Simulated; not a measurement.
# Se6Fe2Ni2, a composed functional: a self-consistent calculation at fixed positions

Program: an electronic-structure code (development build), plane waves with its own PAW datasets. The cell is a known structure type with other elements put in, then strained and with its atoms displaced. It was generated, and needn't be a real material.

## Input

Lengths are in Å, energies in eV and positions fractional. Keys for the starting density, mixing and convergence are left out.

```yaml
crystal:
  lattice:
    - [3.722559, -0.005563, -0.012654]
    - [1.870269, -6.054039, 0.024049]
    - [0.029448, 0.043743, -8.673747]
  atoms:
    - { symbol: Se, position: [0.078528, 0.828958, 0.752317] }
    - { symbol: Se, position: [0.929273, 0.182544, 0.252971] }
    - { symbol: Fe, position: [0.980495, 0.99879, 0.991535] }
    - { symbol: Fe, position: [0.006243, 0.001476, 0.508538] }
    - { symbol: Ni, position: [0.758392, 0.514794, 0.759478] }
    - { symbol: Ni, position: [0.266694, 0.494954, 0.255286] }
    - { symbol: Se, position: [0.341295, 0.292385, 0.950415] }
    - { symbol: Se, position: [0.63864, 0.724232, 0.442244] }
    - { symbol: Se, position: [0.654647, 0.694624, 0.067149] }
    - { symbol: Se, position: [0.373898, 0.289488, 0.555261] }
kpoints:
  mp_grid: { grid: [3, 2, 1], shift: [0, 0, 0] }
magnetization:
  spin_polarized: false
scf:
  occupations: { method: fermi_dirac, width: 0.0171 }
hamiltonian:
  pseudopotentials: { kind: paw }
  xc:
    exchange: pbe
    correlation: pbe
    exx: { coeff: 0.372, omega: 0.243 }
basis:
  ecutwfc: 420
```

## Result

The hybrid ran on the mesh above. Its free energy and density were then corrected to a 5×3×2 mesh, by adding the change that a PBE run showed between the two meshes.

- Free energy: -53454.0465 eV per cell, -5345.4046 eV per atom (its zero depends on the PAW datasets)
- Valence electrons: 164
- k-points at the start of the run: 4
- Spin: not polarised

Electrons near each atom are the smooth valence density's integral over a sphere (radii in Å: Se 1.40, Fe 1.40, Ni 1.38). The spheres may overlap, only waves up to 11 Å⁻¹ are summed, and the values aren't ionic charges.

| Atom | Electrons |
|---|---|
| Se 1 | 15.07 |
| Se 2 | 14.94 |
| Fe 3 | 15.52 |
| Fe 4 | 15.62 |
| Ni 5 | 17.06 |
| Ni 6 | 17.10 |
| Se 7 | 14.85 |
| Se 8 | 14.84 |
| Se 9 | 14.82 |
| Se 10 | 14.80 |

Long-wave Fourier components of the smooth valence density, as its integral over the cell times exp(-iG·r), in electrons:

| h k l | d, Å | Re | Im |
|---|---|---|---|
| 0 0 1 | 8.673 | 0.21 | -0.16 |
| 0 1 0 | 6.051 | -5.78 | 0.43 |
| 0 1 -1 | 4.986 | 4.98 | -3.15 |
| 0 1 1 | 4.939 | -10.7 | 2.68 |
| 0 0 2 | 4.337 | 8.89 | 1.90 |
| 1 1 0 | 3.561 | 13.9 | 0.34 |
| 1 0 0 | 3.555 | 16.0 | 1.04 |
| 0 1 -2 | 3.542 | 34.1 | -1.99 |
| 0 1 2 | 3.508 | 33.6 | -2.99 |
| 1 0 1 | 3.300 | -2.51 | 5.92 |
| 1 1 1 | 3.298 | 0.34 | -0.32 |
| 1 1 -1 | 3.290 | -2.59 | -0.42 |
| 1 0 -1 | 3.279 | 7.70 | -1.86 |
| 0 2 0 | 3.026 | -0.56 | -0.48 |

This state isn't known to be the ground state.
